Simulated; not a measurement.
# Li, PBE: a self-consistent calculation at fixed positions

Program: an electronic-structure code (development build), plane waves with its own PAW datasets. The system is an isolated atom, molecule or cluster in a periodic box.

## Input

Lengths are in Å, energies in eV and positions fractional. Keys for the starting density, mixing and convergence are left out.

```yaml
crystal:
  lattice:
    - [9.949415, 0.0, 0.0]
    - [0.0, 11.863173, 0.0]
    - [0.0, 0.0, 11.424016]
  atoms:
    - { symbol: Li, position: [0.555854, 0.7032, 0.978247] }
kpoints:
  mp_grid: { grid: [1, 1, 1], shift: [0.0, 0.0, 0.0] }
magnetization:
  spin_polarized: false
scf:
  occupations: { method: gaussian, width: 0.0161 }
  lower_state_search: "off"
hamiltonian:
  pseudopotentials: { kind: paw }
  xc: pbe
basis:
  ecutwfc: 420
```

## Result

- Free energy: -202.8087 eV per cell, -202.8087 eV per atom (its zero depends on the PAW datasets)
- Energy extrapolated to zero smearing: -202.8042 eV per cell
- Valence electrons: 3
- k-points at the start of the run: 1
- Spin: not polarised

Electrons near each atom are the smooth valence density's integral over a sphere (radii in Å: Li 1.40). The spheres may overlap, only waves up to 11 Å⁻¹ are summed, and the values aren't ionic charges.

| Atom | Electrons |
|---|---|
| Li 1 | 2.20 |

Long-wave Fourier components of the smooth valence density, as its integral over the cell times exp(-iG·r), in electrons:

| h k l | d, Å | Re | Im |
|---|---|---|---|
| 0 1 0 | 11.863 | -0.80 | 2.65 |
| 0 0 1 | 11.424 | 2.73 | 0.38 |
| 1 0 0 | 9.949 | -2.52 | 0.92 |
| 0 1 1 | 8.229 | -1.08 | 2.34 |
| 0 1 -1 | 8.229 | -0.40 | 2.55 |
| 1 1 0 | 7.623 | -0.14 | -2.52 |
| 1 -1 0 | 7.623 | 1.52 | 2.01 |
| 1 0 1 | 7.503 | -2.45 | 0.53 |
| 1 0 -1 | 7.503 | -2.22 | 1.18 |
| 1 1 1 | 6.341 | 0.19 | -2.38 |
| 1 1 -1 | 6.341 | -0.46 | -2.34 |
| 1 -1 1 | 6.341 | 1.16 | 2.08 |
| 1 -1 -1 | 6.341 | 1.68 | 1.69 |
| 0 2 0 | 5.932 | -1.94 | -1.30 |

This state isn't known to be the ground state.
